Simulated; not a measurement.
# Fe2SmB2, a composed functional: a self-consistent calculation at fixed positions

Program: an electronic-structure code (development build), plane waves with its own PAW datasets. The cell is a known structure type with other elements put in, then strained and with its atoms displaced. It was generated, and needn't be a real material.

## Input

Lengths are in Å, energies in eV and positions fractional. Keys for the starting density, mixing and convergence are left out.

```yaml
crystal:
  lattice:
    - [-0.068111, 3.635887, -0.08761]
    - [3.564821, -0.068111, -0.048418]
    - [1.812618, 1.900167, -4.703363]
  atoms:
    - { symbol: Fe, position: [0.738653, 0.251166, 0.504406] }
    - { symbol: Fe, position: [0.257767, 0.751724, 0.503347] }
    - { symbol: Sm, position: [0.988627, 0.995699, 0.00138] }
    - { symbol: B, position: [0.384122, 0.358623, 0.250203] }
    - { symbol: B, position: [0.645987, 0.630841, 0.740326] }
kpoints:
  mp_grid: { grid: [5, 6, 4], shift: [0.0, 0.5, 0.5] }
magnetization:
  spin_polarized: false
scf:
  occupations: { method: fermi_dirac }
  lower_state_search: "off"
hamiltonian:
  pseudopotentials: { kind: paw }
  xc: { exchange: b88, correlation: pbe }
basis:
  ecutwfc: 420
```

## Result

- Free energy: -17558.0150 eV per cell, -3511.6030 eV per atom (its zero depends on the PAW datasets)
- Energy extrapolated to zero smearing: -17557.6676 eV per cell
- Valence electrons: 54
- k-points at the start of the run: 60
- Spin: not polarised

Electrons near each atom are the smooth valence density's integral over a sphere (radii in Å: Fe 1.40, Sm 1.40, B 1.15). The spheres may overlap, only waves up to 11 Å⁻¹ are summed, and the values aren't ionic charges.

| Atom | Electrons |
|---|---|
| Fe 1 | 16.31 |
| Fe 2 | 16.34 |
| Sm 3 | 13.88 |
| B 4 | 2.85 |
| B 5 | 2.91 |

Long-wave Fourier components of the smooth valence density, as its integral over the cell times exp(-iG·r), in electrons:

| h k l | d, Å | Re | Im |
|---|---|---|---|
| 0 0 1 | 4.630 | -15.7 | 0.57 |
| 1 0 1 | 3.439 | 8.80 | 0.77 |
| 0 1 1 | 3.357 | 7.26 | 0.02 |
| 1 0 0 | 3.324 | 5.87 | 0.89 |
| 0 1 0 | 3.293 | 7.43 | 0.19 |
| 1 -1 0 | 2.593 | -11.4 | -0.40 |
| 1 1 1 | 2.494 | -11.3 | 1.01 |
| 1 0 2 | 2.412 | 6.97 | 0.35 |
| 0 1 2 | 2.367 | 7.65 | 0.19 |
| 0 0 2 | 2.315 | 23.7 | -1.15 |
| 0 1 -1 | 2.300 | 7.40 | 0.23 |
| 1 0 -1 | 2.296 | 8.63 | 0.39 |
| 1 -1 1 | 2.277 | 24.9 | 0.17 |
| 1 -1 -1 | 2.249 | 24.6 | 1.16 |

This state isn't known to be the ground state.
